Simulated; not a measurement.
# Al2Se2O4Cl6, r2SCAN: a self-consistent calculation at fixed positions

Program: an electronic-structure code (development build), plane waves with its own PAW datasets. The cell is a known structure type with other elements put in, at an estimated volume. It was generated, and needn't be a real material.

## Input

Lengths are in Å, energies in eV and positions fractional. Keys for the starting density, mixing and convergence are left out.

```yaml
crystal:
  lattice:
    - [6.288941, 0.0, 0.0]
    - [-2.463216, 7.053167, 0.0]
    - [-2.271489, -1.409798, 7.480099]
  atoms:
    - { symbol: Al, position: [0.29391, 0.80173, 0.15625] }
    - { symbol: Al, position: [0.70609, 0.19827, 0.84375] }
    - { symbol: Se, position: [0.38633, 0.75372, 0.77283] }
    - { symbol: Se, position: [0.61367, 0.24628, 0.22717] }
    - { symbol: O, position: [0.382, 0.7677, 0.9637] }
    - { symbol: O, position: [0.618, 0.2323, 0.0363] }
    - { symbol: O, position: [0.5814, 0.9379, 0.7692] }
    - { symbol: O, position: [0.4186, 0.0621, 0.2308] }
    - { symbol: Cl, position: [0.46215, 0.67201, 0.35508] }
    - { symbol: Cl, position: [0.53785, 0.32799, 0.64492] }
    - { symbol: Cl, position: [0.91884, 0.71687, 0.08914] }
    - { symbol: Cl, position: [0.08116, 0.28313, 0.91086] }
    - { symbol: Cl, position: [0.07711, 0.79712, 0.63785] }
    - { symbol: Cl, position: [0.92289, 0.20288, 0.36215] }
kpoints:
  mp_grid: { grid: [3, 3, 3], shift: [0.0, 0.0, 0.0] }
magnetization:
  spin_polarized: false
scf:
  occupations: { method: fermi_dirac }
  lower_state_search: "off"
hamiltonian:
  pseudopotentials: { kind: paw }
  xc: r2scan
basis:
  ecutwfc: 500
```

## Result

- Free energy: -20819.7270 eV per cell, -1487.1234 eV per atom (its zero depends on the PAW datasets)
- Energy extrapolated to zero smearing: -20819.7270 eV per cell
- Valence electrons: 104
- k-points at the start of the run: 14
- Spin: not polarised

Electrons near each atom are the smooth valence density's integral over a sphere (radii in Å: Al 1.40, Se 1.40, O 0.95, Cl 1.28). The spheres may overlap, only waves up to 11 Å⁻¹ are summed, and the values aren't ionic charges.

| Atom | Electrons |
|---|---|
| Al 1 | 3.26 |
| Al 2 | 3.26 |
| Se 3 | 17.91 |
| Se 4 | 17.91 |
| O 5 | 6.13 |
| O 6 | 6.13 |
| O 7 | 6.11 |
| O 8 | 6.11 |
| Cl 9 | 6.29 |
| Cl 10 | 6.29 |
| Cl 11 | 6.29 |
| Cl 12 | 6.29 |
| Cl 13 | 6.32 |
| Cl 14 | 6.32 |

Long-wave Fourier components of the smooth valence density, as its integral over the cell times exp(-iG·r), in electrons:

| h k l | d, Å | Re | Im |
|---|---|---|---|
| 0 0 1 | 7.480 | 13.9 | 0.00 |
| 0 1 0 | 6.931 | 8.90 | 0.00 |
| 0 1 -1 | 5.630 | 27.8 | 0.00 |
| 1 0 0 | 5.606 | -30.5 | 0.00 |
| 1 -1 0 | 5.443 | -32.5 | 0.00 |
| 1 0 -1 | 5.425 | -19.9 | 0.00 |
| 1 -1 -1 | 4.819 | 8.34 | 0.00 |
| 0 1 1 | 4.671 | -22.7 | 0.00 |
| 1 -1 1 | 4.076 | -27.7 | 0.00 |
| 1 0 1 | 3.910 | 11.1 | 0.00 |
| 1 1 -1 | 3.877 | -17.0 | 0.00 |
| 0 0 2 | 3.740 | -24.3 | 0.00 |
| 1 1 0 | 3.739 | 19.0 | 0.00 |
| 1 0 -2 | 3.730 | 17.1 | 0.00 |

This state isn't known to be the ground state.
